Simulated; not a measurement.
# Na4Li2S10, r2SCAN: a self-consistent calculation at fixed positions

Program: an electronic-structure code (development build), plane waves with its own PAW datasets. The cell is a known structure type with other elements put in, then strained and with its atoms displaced. It was generated, and needn't be a real material.

## Input

Lengths are in Å, energies in eV and positions fractional. Keys for the starting density, mixing and convergence are left out.

```yaml
crystal:
  lattice:
    - [7.012233, 0.018921, -0.003213]
    - [0.045686, 6.123954, -0.019471]
    - [-0.084975, -0.052197, 7.474456]
  atoms:
    - { symbol: Na, position: [0.493393, 0.999184, 0.184179] }
    - { symbol: Na, position: [0.032226, 0.490435, 0.461724] }
    - { symbol: Na, position: [0.568331, 0.024045, 0.709963] }
    - { symbol: Na, position: [0.914394, 0.545882, 0.918713] }
    - { symbol: Li, position: [0.36275, 0.574678, 0.916193] }
    - { symbol: Li, position: [0.095303, 0.05381, 0.818266] }
    - { symbol: S, position: [0.505522, 0.497942, 0.452828] }
    - { symbol: S, position: [0.988982, 0.961304, 0.157674] }
    - { symbol: S, position: [0.163864, 0.728539, 0.710448] }
    - { symbol: S, position: [0.893418, 0.247198, 0.720326] }
    - { symbol: S, position: [0.695377, 0.756633, 0.434052] }
    - { symbol: S, position: [0.328164, 0.176348, 0.452174] }
    - { symbol: S, position: [0.181704, 0.689186, 0.167605] }
    - { symbol: S, position: [0.833315, 0.257615, 0.168763] }
    - { symbol: S, position: [0.354571, 0.235605, 0.925605] }
    - { symbol: S, position: [0.619055, 0.756516, 0.933216] }
kpoints:
  mp_grid: { grid: [3, 3, 3], shift: [0.0, 0.5, 0.0] }
magnetization:
  spin_polarized: false
scf:
  occupations: { method: fermi_dirac, width: 0.0167 }
  lower_state_search: "off"
hamiltonian:
  pseudopotentials: { kind: paw }
  xc: r2scan
basis:
  ecutwfc: 500
```

## Result

- Free energy: -15423.2265 eV per cell, -963.9517 eV per atom (its zero depends on the PAW datasets)
- Energy extrapolated to zero smearing: -15423.2158 eV per cell
- Valence electrons: 102
- k-points at the start of the run: 14
- Spin: not polarised

Electrons near each atom are the smooth valence density's integral over a sphere (radii in Å: Na 1.40, Li 1.40, S 1.32). The spheres may overlap, only waves up to 11 Å⁻¹ are summed, and the values aren't ionic charges.

| Atom | Electrons |
|---|---|
| Na 1 | 8.48 |
| Na 2 | 8.41 |
| Na 3 | 8.54 |
| Na 4 | 8.64 |
| Li 5 | 3.65 |
| Li 6 | 3.62 |
| S 7 | 5.14 |
| S 8 | 5.30 |
| S 9 | 5.17 |
| S 10 | 5.24 |
| S 11 | 5.23 |
| S 12 | 5.10 |
| S 13 | 5.24 |
| S 14 | 5.20 |
| S 15 | 5.19 |
| S 16 | 5.23 |

Long-wave Fourier components of the smooth valence density, as its integral over the cell times exp(-iG·r), in electrons:

| h k l | d, Å | Re | Im |
|---|---|---|---|
| 0 0 1 | 7.474 | 4.44 | 2.76 |
| 1 0 0 | 7.011 | 0.16 | 0.98 |
| 0 1 0 | 6.123 | 0.64 | 2.15 |
| 1 0 -1 | 5.144 | 3.28 | 0.63 |
| 1 0 1 | 5.084 | -0.05 | 3.15 |
| 0 1 -1 | 4.761 | 3.73 | 5.40 |
| 0 1 1 | 4.713 | 6.93 | 1.36 |
| 1 1 0 | 4.635 | -20.0 | 1.49 |
| 1 -1 0 | 4.589 | -18.9 | 0.93 |
| 1 1 -1 | 3.967 | 3.18 | -0.14 |
| 1 1 1 | 3.912 | 3.03 | -4.79 |
| 1 -1 -1 | 3.911 | -0.52 | -1.28 |
| 1 -1 1 | 3.911 | -2.06 | -5.21 |
| 0 0 2 | 3.737 | -0.24 | 4.04 |

This state isn't known to be the ground state.
